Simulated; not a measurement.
# PRbF3, PBE: a self-consistent calculation at fixed positions

Program: an electronic-structure code (development build), plane waves with its own PAW datasets. The cell is disordered. It was generated, and needn't be a real material.

## Input

Lengths are in Å, energies in eV and positions fractional. Keys for the starting density, mixing and convergence are left out.

```yaml
crystal:
  lattice:
    - [4.068704, -0.008999, 0.7615]
    - [0.40838, 4.643874, -0.110701]
    - [0.339705, 0.770439, 4.898402]
  atoms:
    - { symbol: P, position: [0.867623, 0.427012, 0.041823] }
    - { symbol: Rb, position: [0.390849, 0.085907, 0.586026] }
    - { symbol: F, position: [0.071815, 0.887617, 0.176611] }
    - { symbol: F, position: [0.651646, 0.853456, 0.06243] }
    - { symbol: F, position: [0.380753, 0.530794, 0.95603] }
kpoints:
  mp_grid: { grid: [5, 4, 4], shift: [0.5, 0.5, 0.0] }
magnetization:
  spin_polarized: false
scf:
  occupations: { method: cold, width: 0.0884 }
  lower_state_search: "off"
hamiltonian:
  pseudopotentials: { kind: paw }
  xc: pbe
basis:
  ecutwfc: 420
```

## Result

- Free energy: -6444.7170 eV per cell, -1288.9434 eV per atom (its zero depends on the PAW datasets)
- Energy extrapolated to zero smearing: -6444.7156 eV per cell
- Valence electrons: 35
- k-points at the start of the run: 40
- Spin: not polarised

Electrons near each atom are the smooth valence density's integral over a sphere (radii in Å: P 1.39, Rb 1.40, F 0.96). The spheres may overlap, only waves up to 11 Å⁻¹ are summed, and the values aren't ionic charges.

| Atom | Electrons |
|---|---|
| P 1 | 3.83 |
| Rb 2 | 7.47 |
| F 3 | 6.59 |
| F 4 | 6.59 |
| F 5 | 6.62 |

Long-wave Fourier components of the smooth valence density, as its integral over the cell times exp(-iG·r), in electrons:

| h k l | d, Å | Re | Im |
|---|---|---|---|
| 0 0 1 | 4.779 | 12.4 | -4.04 |
| 0 1 0 | 4.614 | 5.18 | 5.89 |
| 1 0 0 | 4.005 | -5.06 | -3.52 |
| 0 1 1 | 3.541 | 0.30 | 4.07 |
| 1 0 1 | 3.513 | 2.42 | -3.39 |
| 0 1 -1 | 3.135 | -10.5 | 12.2 |
| 1 1 0 | 3.098 | -0.17 | 2.14 |
| 1 1 1 | 2.990 | 5.33 | -0.95 |
| 1 -1 0 | 2.956 | 4.08 | 0.12 |
| 1 0 -1 | 2.761 | -3.12 | 8.15 |
| 1 -1 1 | 2.634 | 3.22 | 6.86 |
| 1 -1 -1 | 2.409 | 6.79 | 9.81 |
| 0 0 2 | 2.390 | 6.20 | -7.27 |
| 1 1 -1 | 2.331 | 3.24 | 5.23 |

This state isn't known to be the ground state.
